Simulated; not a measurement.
# OH2, a composed functional: a self-consistent calculation at fixed positions

Program: an electronic-structure code (development build), plane waves with its own PAW datasets. The system is an isolated atom, molecule or cluster in a periodic box.

## Input

Lengths are in Å, energies in eV and positions fractional. Keys for the starting density, mixing and convergence are left out.

```yaml
crystal:
  lattice:
    - [10.58048, 0.0, 0.0]
    - [0.0, 11.430001, 0.0]
    - [0.0, 0.0, 10.406178]
  atoms:
    - { symbol: O, position: [0.528437793, 0.504572428, 0.498544077] }
    - { symbol: H, position: [0.477359269, 0.436513904, 0.47946079] }
    - { symbol: H, position: [0.471562207, 0.563486096, 0.52053921] }
kpoints:
  mp_grid: { grid: [1, 1, 1], shift: [0.0, 0.0, 0.0] }
magnetization:
  spin_polarized: false
scf:
  occupations: { method: fixed }
  lower_state_search: "off"
hamiltonian:
  pseudopotentials: { kind: paw }
  xc: { exchange: r2scan, correlation: pbesol }
basis:
  ecutwfc: 500
```

## Result

- Free energy: -602.0104 eV per cell, -200.6701 eV per atom (its zero depends on the PAW datasets)
- Valence electrons: 8
- k-points at the start of the run: 1
- Spin: not polarised

Electrons near each atom are the smooth valence density's integral over a sphere (radii in Å: O 0.95, H 0.66). The spheres may overlap, only waves up to 11 Å⁻¹ are summed, and the values aren't ionic charges.

| Atom | Electrons |
|---|---|
| O 1 | 6.03 |
| H 2 | 1.06 |
| H 3 | 1.16 |

Long-wave Fourier components of the smooth valence density, as its integral over the cell times exp(-iG·r), in electrons:

| h k l | d, Å | Re | Im |
|---|---|---|---|
| 0 1 0 | 11.430 | -7.71 | 0.18 |
| 1 0 0 | 10.581 | -7.63 | 0.94 |
| 0 0 1 | 10.406 | -7.71 | -0.06 |
| 1 1 0 | 7.764 | 7.32 | -1.10 |
| 1 -1 0 | 7.764 | 7.37 | -0.75 |
| 0 1 1 | 7.695 | 7.39 | -0.12 |
| 0 1 -1 | 7.695 | 7.47 | -0.24 |
| 1 0 1 | 7.419 | 7.37 | -0.85 |
| 1 0 -1 | 7.419 | 7.36 | -0.97 |
| 1 1 1 | 6.223 | -7.05 | 1.02 |
| 1 1 -1 | 6.223 | -7.10 | 1.11 |
| 1 -1 1 | 6.223 | -7.16 | 0.66 |
| 1 -1 -1 | 6.223 | -7.07 | 0.79 |
| 0 2 0 | 5.715 | 6.89 | -0.34 |

This state isn't known to be the ground state.
